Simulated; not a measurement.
# YbCd2Sb2, BLYP with spin-orbit coupling: a self-consistent calculation at fixed positions

Program: an electronic-structure code (development build), plane waves with its own PAW datasets. The cell is a known structure type with other elements put in, at an estimated volume. It was generated, and needn't be a real material.

## Input

Lengths are in Å, energies in eV and positions fractional. Keys for the starting density, mixing and convergence are left out.

```yaml
crystal:
  lattice:
    - [2.326955, 4.0304, 0.0]
    - [-2.326955, 4.0304, 0.0]
    - [0.0, 0.0, 7.73049]
  atoms:
    - { symbol: Yb, position: [0.0, 0.0, 0.0] }
    - { symbol: Cd, position: [0.3333, 0.3334, 0.6308] }
    - { symbol: Cd, position: [0.6667, 0.6666, 0.3692] }
    - { symbol: Sb, position: [0.3333, 0.3334, 0.2508] }
    - { symbol: Sb, position: [0.6667, 0.6666, 0.7492] }
kpoints:
  mp_grid: { grid: [5, 5, 3], shift: [0.0, 0.0, 0.5] }
magnetization:
  noncollinear: true
  spin_orbit: true
scf:
  occupations: { method: fermi_dirac }
hamiltonian:
  pseudopotentials: { kind: paw_fr }
  xc: blyp
basis:
  ecutwfc: 420
```

## Result

- Free energy: -43389.4237 eV per cell, -8677.8847 eV per atom (its zero depends on the PAW datasets)
- Energy extrapolated to zero smearing: -43389.3697 eV per cell
- Valence electrons: 94
- k-points at the start of the run: 24
- Spin: spinor wavefunctions, with every site's spin moment under 0.01 μB

Electrons near each atom are the smooth valence density's integral over a sphere (radii in Å: Yb 1.40, Cd 1.40, Sb 1.40). The spheres may overlap, only waves up to 11 Å⁻¹ are summed, and the values aren't ionic charges.

| Atom | Electrons |
|---|---|
| Yb 1 | 21.94 |
| Cd 2 | 18.78 |
| Cd 3 | 18.78 |
| Sb 4 | 13.27 |
| Sb 5 | 13.27 |

Long-wave Fourier components of the smooth valence density, as its integral over the cell times exp(-iG·r), in electrons:

| h k l | d, Å | Re | Im |
|---|---|---|---|
| 0 0 1 | 7.731 | -3.26 | 0.00 |
| 0 1 0 | 4.030 | -7.89 | 0.00 |
| 1 1 0 | 4.030 | -7.86 | 0.00 |
| 1 0 0 | 4.030 | -7.86 | 0.00 |
| 0 0 2 | 3.865 | -5.12 | 0.00 |
| 0 1 1 | 3.574 | 29.4 | 0.00 |
| 0 1 -1 | 3.574 | 26.9 | 0.00 |
| 1 1 1 | 3.574 | 26.9 | 0.00 |
| 1 1 -1 | 3.574 | 29.4 | 0.00 |
| 1 0 1 | 3.574 | 29.4 | 0.00 |
| 1 0 -1 | 3.574 | 26.9 | 0.00 |
| 0 1 2 | 2.790 | 3.10 | 0.00 |
| 0 1 -2 | 2.790 | 47.0 | 0.00 |
| 1 1 2 | 2.790 | 47.0 | 0.00 |

This state isn't known to be the ground state.
